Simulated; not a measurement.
# Ag5Ba2LaS6, LDA: a self-consistent calculation at fixed positions

Program: an electronic-structure code (development build), plane waves with its own PAW datasets. The cell is strained, with displaced atoms. It was generated, and needn't be a real material.

## Input

Lengths are in Å, energies in eV and positions fractional. Keys for the starting density, mixing and convergence are left out.

```yaml
crystal:
  lattice:
    - [-0.02045, 4.247878, -0.027876]
    - [7.210725, -2.157569, 0.031581]
    - [0.945142, 0.069105, -11.43416]
  atoms:
    - { symbol: Ag, position: [0.024389, 0.040416, 0.750984] }
    - { symbol: Ag, position: [0.96421, 0.966339, 0.260629] }
    - { symbol: Ag, position: [0.997549, 0.996567, 0.00049] }
    - { symbol: Ba, position: [0.230491, 0.505221, 0.305624] }
    - { symbol: Ba, position: [0.724129, 0.495721, 0.707056] }
    - { symbol: La, position: [0.527296, 0.995964, 0.51886] }
    - { symbol: S, position: [0.141141, 0.321762, 0.88285] }
    - { symbol: S, position: [0.855295, 0.691291, 0.106654] }
    - { symbol: S, position: [0.112341, 0.247054, 0.550055] }
    - { symbol: S, position: [0.893622, 0.731626, 0.445402] }
    - { symbol: Ag, position: [0.359618, 0.70009, 0.977679] }
    - { symbol: Ag, position: [0.656149, 0.295821, 0.02703] }
    - { symbol: S, position: [0.386466, 0.824746, 0.734365] }
    - { symbol: S, position: [0.590318, 0.174655, 0.250665] }
kpoints:
  mp_grid: { grid: [5, 3, 2], shift: [0.5, 0.5, 0.0] }
magnetization:
  spin_polarized: false
scf:
  occupations: { method: methfessel_paxton, width: 0.0103 }
  lower_state_search: "off"
hamiltonian:
  pseudopotentials: { kind: paw }
  xc: lda
basis:
  ecutwfc: 420
```

## Result

- Free energy: -60157.1166 eV per cell, -4296.9369 eV per atom (its zero depends on the PAW datasets)
- Energy extrapolated to zero smearing: -60157.1166 eV per cell
- Valence electrons: 162
- k-points at the start of the run: 16
- Spin: not polarised

Electrons near each atom are the smooth valence density's integral over a sphere (radii in Å: Ag 1.40, Ba 1.40, La 1.40, S 1.32). The spheres may overlap, only waves up to 11 Å⁻¹ are summed, and the values aren't ionic charges.

| Atom | Electrons |
|---|---|
| Ag 1 | 18.05 |
| Ag 2 | 18.03 |
| Ag 3 | 18.02 |
| Ba 4 | 7.33 |
| Ba 5 | 7.34 |
| La 6 | 8.22 |
| S 7 | 5.25 |
| S 8 | 5.27 |
| S 9 | 5.34 |
| S 10 | 5.29 |
| Ag 11 | 17.95 |
| Ag 12 | 17.93 |
| S 13 | 5.31 |
| S 14 | 5.23 |

Long-wave Fourier components of the smooth valence density, as the integral over the cell of the density times exp(-iG·r), in electrons:

| h k l | d, Å | Re | Im |
|---|---|---|---|
| 0 0 1 | 11.436 | 35.4 | 0.92 |
| 0 1 0 | 7.177 | 34.4 | -0.06 |
| 0 1 1 | 6.311 | 2.95 | 0.30 |
| 0 1 -1 | 5.871 | -3.76 | -0.75 |
| 0 0 2 | 5.718 | 11.3 | -0.14 |
| 0 1 2 | 4.657 | -18.6 | 0.60 |
| 0 1 -2 | 4.307 | -5.96 | 2.81 |
| 1 -1 0 | 4.085 | 22.6 | 3.20 |
| 1 0 0 | 4.061 | 25.1 | 2.67 |
| 1 0 1 | 3.870 | 9.69 | -0.67 |
| 1 -1 -1 | 3.859 | 6.18 | -1.10 |
| 1 -1 1 | 3.834 | -4.10 | 0.60 |
| 0 0 3 | 3.812 | 39.0 | -0.90 |
| 1 0 -1 | 3.785 | -9.07 | 2.07 |

This state isn't known to be the ground state.
